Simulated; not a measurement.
# B6Si, r2SCAN: a self-consistent calculation at fixed positions

Program: an electronic-structure code (development build), plane waves with its own PAW datasets. The cell is a known structure type with other elements put in, at an estimated volume, with no exact symmetry. It was generated, and needn't be a real material.

## Input

Lengths are in Å, energies in eV and positions fractional. Keys for the starting density, mixing and convergence are left out.

```yaml
crystal:
  lattice:
    - [4.15654321, -0.04823989, -0.09393437]
    - [-0.04823989, 4.00083906, 0.03271181]
    - [-0.09393437, 0.03271181, 4.12827712]
  atoms:
    - { symbol: B, position: [0.213703, 0.509278, 0.582371] }
    - { symbol: B, position: [0.519225, 0.180923, 0.518144] }
    - { symbol: B, position: [0.814863, 0.500147, 0.559672] }
    - { symbol: B, position: [0.488767, 0.854377, 0.522984] }
    - { symbol: B, position: [0.504688, 0.535476, 0.230971] }
    - { symbol: B, position: [0.483661, 0.478598, 0.791436] }
    - { symbol: Si, position: [0.976555, 0.976932, 0.04299] }
kpoints:
  mp_grid: { grid: [4, 5, 5], shift: [0.5, 0.0, 0.0] }
magnetization:
  spin_polarized: false
scf:
  occupations: { method: fermi_dirac }
  lower_state_search: "off"
hamiltonian:
  pseudopotentials: { kind: paw }
  xc: r2scan
basis:
  ecutwfc: 500
```

## Result

- Free energy: -1570.9390 eV per cell, -224.4199 eV per atom (its zero depends on the PAW datasets)
- Energy extrapolated to zero smearing: -1570.9269 eV per cell
- Valence electrons: 22
- k-points at the start of the run: 50
- Spin: not polarised

Electrons near each atom are the smooth valence density's integral over a sphere (radii in Å: B 1.15, Si 1.40). The spheres may overlap, only waves up to 11 Å⁻¹ are summed, and the values aren't ionic charges.

| Atom | Electrons |
|---|---|
| B 1 | 3.75 |
| B 2 | 3.94 |
| B 3 | 3.38 |
| B 4 | 3.75 |
| B 5 | 3.16 |
| B 6 | 3.89 |
| Si 7 | 2.52 |

Long-wave Fourier components of the smooth valence density, as its integral over the cell times exp(-iG·r), in electrons:

| h k l | d, Å | Re | Im |
|---|---|---|---|
| 1 0 0 | 4.152 | -5.07 | 0.07 |
| 0 0 1 | 4.125 | -5.13 | 1.77 |
| 0 1 0 | 4.000 | -4.08 | 0.27 |
| 1 0 -1 | 2.995 | 1.92 | 0.26 |
| 1 -1 0 | 2.915 | 0.91 | 0.17 |
| 0 1 1 | 2.894 | 1.62 | -1.06 |
| 1 0 1 | 2.863 | 2.57 | -0.20 |
| 0 1 -1 | 2.850 | 0.73 | 1.48 |
| 1 1 0 | 2.848 | 1.30 | 0.54 |
| 1 -1 -1 | 2.430 | 2.60 | 0.60 |
| 1 1 -1 | 2.366 | 2.61 | 0.24 |
| 1 -1 1 | 2.334 | 2.33 | -0.27 |
| 1 1 1 | 2.322 | 1.25 | -0.40 |
| 2 0 0 | 2.076 | 1.65 | 0.27 |

This state isn't known to be the ground state.
